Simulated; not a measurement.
# ZrN2Ni2, r2SCAN: a self-consistent calculation at fixed positions

Program: an electronic-structure code (development build), plane waves with its own PAW datasets. The cell is a known structure type with other elements put in, at an estimated volume. It was generated, and needn't be a real material.

## Input

Lengths are in Å, energies in eV and positions fractional. Keys for the starting density, mixing and convergence are left out.

```yaml
crystal:
  lattice:
    - [0.0, 3.452733, 0.0]
    - [3.452733, 0.0, 0.0]
    - [1.726367, 1.726367, -4.456327]
  atoms:
    - { symbol: Zr, position: [0.0, 0.0, 0.0] }
    - { symbol: "N", position: [0.38, 0.38, 0.24] }
    - { symbol: "N", position: [0.62, 0.62, 0.76] }
    - { symbol: Ni, position: [0.75, 0.25, 0.5] }
    - { symbol: Ni, position: [0.25, 0.75, 0.5] }
kpoints:
  mp_grid: { grid: [6, 6, 4], shift: [0.5, 0.5, 0.0] }
magnetization:
  spin_polarized: false
scf:
  occupations: { method: fermi_dirac }
  lower_state_search: "off"
hamiltonian:
  pseudopotentials: { kind: paw }
  xc: r2scan
basis:
  ecutwfc: 500
```

## Result

- Free energy: -16654.6034 eV per cell, -3330.9207 eV per atom (its zero depends on the PAW datasets)
- Energy extrapolated to zero smearing: -16654.5357 eV per cell
- Valence electrons: 58
- k-points at the start of the run: 45
- Spin: not polarised

Electrons near each atom are the smooth valence density's integral over a sphere (radii in Å: Zr 1.40, N 1.02, Ni 1.38). The spheres may overlap, only waves up to 11 Å⁻¹ are summed, and the values aren't ionic charges.

| Atom | Electrons |
|---|---|
| Zr 1 | 9.86 |
| N 2 | 4.74 |
| N 3 | 4.74 |
| Ni 4 | 18.33 |
| Ni 5 | 18.33 |

Long-wave Fourier components of the smooth valence density, as its integral over the cell times exp(-iG·r), in electrons:

| h k l | d, Å | Re | Im |
|---|---|---|---|
| 0 0 1 | 4.456 | -22.5 | 0.00 |
| 0 1 1 | 3.220 | 1.18 | 0.00 |
| 1 0 1 | 3.220 | 1.18 | 0.00 |
| 0 1 0 | 3.220 | 1.18 | 0.00 |
| 1 0 0 | 3.220 | 1.18 | 0.00 |
| 1 1 1 | 2.442 | -14.4 | 0.00 |
| 1 -1 0 | 2.442 | -14.4 | 0.00 |
| 0 1 2 | 2.252 | 6.92 | 0.00 |
| 0 1 -1 | 2.252 | 6.92 | 0.00 |
| 1 0 2 | 2.252 | 6.92 | 0.00 |
| 1 0 -1 | 2.252 | 6.92 | 0.00 |
| 0 0 2 | 2.228 | 21.8 | 0.00 |
| 1 1 0 | 2.141 | 26.1 | 0.00 |
| 1 1 2 | 2.141 | 26.1 | 0.00 |

This state isn't known to be the ground state.
